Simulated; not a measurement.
# Al2F6, LDA: a self-consistent calculation at fixed positions

Program: an electronic-structure code (development build), plane waves with its own PAW datasets. The cell matches entry 1010465 of the Crystallography Open Database, at 0.986 times its volume per atom.

## Input

Lengths are in Å, energies in eV and positions fractional. Keys for the starting density, mixing and convergence are left out.

```yaml
crystal:
  lattice:
    - [5.00538517, 0.0, 0.0]
    - [2.61381831, 4.26870077, 0.0]
    - [2.61381831, 1.46441108, 4.00965292]
  atoms:
    - { symbol: Al, position: [0.237, 0.237, 0.237] }
    - { symbol: Al, position: [0.763, 0.763, 0.763] }
    - { symbol: F, position: [0.43, 0.57, 0.0] }
    - { symbol: F, position: [0.0, 0.43, 0.57] }
    - { symbol: F, position: [0.57, 0.0, 0.43] }
    - { symbol: F, position: [0.07, 0.93, 0.5] }
    - { symbol: F, position: [0.5, 0.07, 0.93] }
    - { symbol: F, position: [0.93, 0.5, 0.07] }
kpoints:
  mp_grid: { grid: [5, 5, 5], shift: [0.0, 0.0, 0.0] }
magnetization:
  spin_polarized: false
scf:
  occupations: { method: methfessel_paxton, width: 0.1306 }
  lower_state_search: "off"
hamiltonian:
  pseudopotentials: { kind: paw }
  xc: lda
basis:
  ecutwfc: 420
```

## Result

- Free energy: -5799.7846 eV per cell, -724.9731 eV per atom (its zero depends on the PAW datasets)
- Energy extrapolated to zero smearing: -5799.7846 eV per cell
- Valence electrons: 48
- k-points at the start of the run: 19
- Spin: not polarised

Electrons near each atom are the smooth valence density's integral over a sphere (radii in Å: Al 1.40, F 0.96). The spheres may overlap, only waves up to 11 Å⁻¹ are summed, and the values aren't ionic charges.

| Atom | Electrons |
|---|---|
| Al 1 | 5.30 |
| Al 2 | 5.30 |
| F 3 | 6.77 |
| F 4 | 6.77 |
| F 5 | 6.77 |
| F 6 | 6.86 |
| F 7 | 6.86 |
| F 8 | 6.86 |

Long-wave Fourier components of the smooth valence density, as the integral over the cell of the density times exp(-iG·r), in electrons:

| h k l | d, Å | Re | Im |
|---|---|---|---|
| 1 1 1 | 4.132 | -0.28 | 0.00 |
| 1 0 0 | 4.010 | 0.11 | 0.00 |
| 0 0 1 | 4.010 | 0.11 | 0.00 |
| 0 1 0 | 4.010 | 0.11 | 0.00 |
| 0 1 1 | 3.498 | -10.8 | 0.00 |
| 1 0 1 | 3.498 | -10.8 | 0.00 |
| 1 1 0 | 3.498 | -10.8 | 0.00 |
| 1 1 2 | 2.501 | -7.71 | 0.00 |
| 1 2 1 | 2.501 | -7.71 | 0.00 |
| 2 1 1 | 2.501 | -7.71 | 0.00 |
| 1 0 -1 | 2.446 | -11.1 | 0.01 |
| 1 -1 0 | 2.446 | -11.1 | -0.01 |
| 0 1 -1 | 2.446 | -11.1 | -0.01 |
| 2 1 2 | 2.140 | 0.09 | 0.00 |

This state isn't known to be the ground state.
